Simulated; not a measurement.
# Ta2O7K2Sr, PBEsol with spin-orbit coupling: a self-consistent calculation at fixed positions

Program: an electronic-structure code (development build), plane waves with its own PAW datasets. The cell matches entry 7221278 of the Crystallography Open Database, at 1.046 times its volume per atom.

## Input

Lengths are in Å, energies in eV and positions fractional. Keys for the starting density, mixing and convergence are left out.

```yaml
crystal:
  lattice:
    - [0.0, 4.045382, 0.0]
    - [4.045382, 0.0, 0.0]
    - [2.022691, 2.022691, -11.055328]
  atoms:
    - { symbol: Ta, position: [0.40372, 0.40372, 0.19256] }
    - { symbol: Ta, position: [0.59628, 0.59628, 0.80744] }
    - { symbol: O, position: [0.6798, 0.6798, 0.6404] }
    - { symbol: O, position: [0.3202, 0.3202, 0.3596] }
    - { symbol: O, position: [0.5, 0.5, 0.0] }
    - { symbol: O, position: [0.0862, 0.5862, 0.8276] }
    - { symbol: O, position: [0.5862, 0.0862, 0.8276] }
    - { symbol: O, position: [0.9138, 0.4138, 0.1724] }
    - { symbol: O, position: [0.4138, 0.9138, 0.1724] }
    - { symbol: K, position: [0.1934, 0.1934, 0.6132] }
    - { symbol: K, position: [0.8066, 0.8066, 0.3868] }
    - { symbol: Sr, position: [0.0, 0.0, 0.0] }
kpoints:
  mp_grid: { grid: [5, 5, 2], shift: [0.0, 0.0, 0.0] }
magnetization:
  noncollinear: true
  spin_orbit: true
scf:
  occupations: { method: fermi_dirac }
hamiltonian:
  pseudopotentials: { kind: paw_fr }
  xc: pbesol
basis:
  ecutwfc: 420
```

## Result

- Free energy: -30123.6537 eV per cell, -2510.3045 eV per atom (its zero depends on the PAW datasets)
- Energy extrapolated to zero smearing: -30123.6537 eV per cell
- Valence electrons: 96
- k-points at the start of the run: 18
- Spin: spinor wavefunctions, with every site's spin moment under 0.01 μB

Electrons near each atom are the smooth valence density's integral over a sphere (radii in Å: Ta 1.40, O 0.95, K 1.40, Sr 1.40). The spheres may overlap, only waves up to 11 Å⁻¹ are summed, and the values aren't ionic charges.

| Atom | Electrons |
|---|---|
| Ta 1 | 11.84 |
| Ta 2 | 11.84 |
| O 3 | 5.70 |
| O 4 | 5.70 |
| O 5 | 5.69 |
| O 6 | 5.73 |
| O 7 | 5.73 |
| O 8 | 5.73 |
| O 9 | 5.73 |
| K 10 | 7.85 |
| K 11 | 7.85 |
| Sr 12 | 8.02 |

Long-wave Fourier components of the smooth valence density, as its integral over the cell times exp(-iG·r), in electrons:

| h k l | d, Å | Re | Im |
|---|---|---|---|
| 0 0 1 | 11.055 | 14.5 | 0.00 |
| 0 0 2 | 5.528 | -14.6 | 0.00 |
| 0 1 0 | 3.979 | -12.9 | 0.00 |
| 0 1 1 | 3.979 | -12.9 | 0.00 |
| 1 0 0 | 3.979 | -12.9 | 0.00 |
| 1 0 1 | 3.979 | -12.9 | 0.00 |
| 0 0 3 | 3.685 | -7.55 | 0.00 |
| 0 1 2 | 3.546 | 3.78 | 0.00 |
| 0 1 -1 | 3.546 | 3.78 | 0.00 |
| 1 0 2 | 3.546 | 3.78 | 0.00 |
| 1 0 -1 | 3.546 | 3.78 | 0.00 |
| 0 1 3 | 2.985 | 15.3 | 0.00 |
| 0 1 -2 | 2.985 | 15.3 | 0.00 |
| 1 0 3 | 2.985 | 15.3 | 0.00 |

This state isn't known to be the ground state.
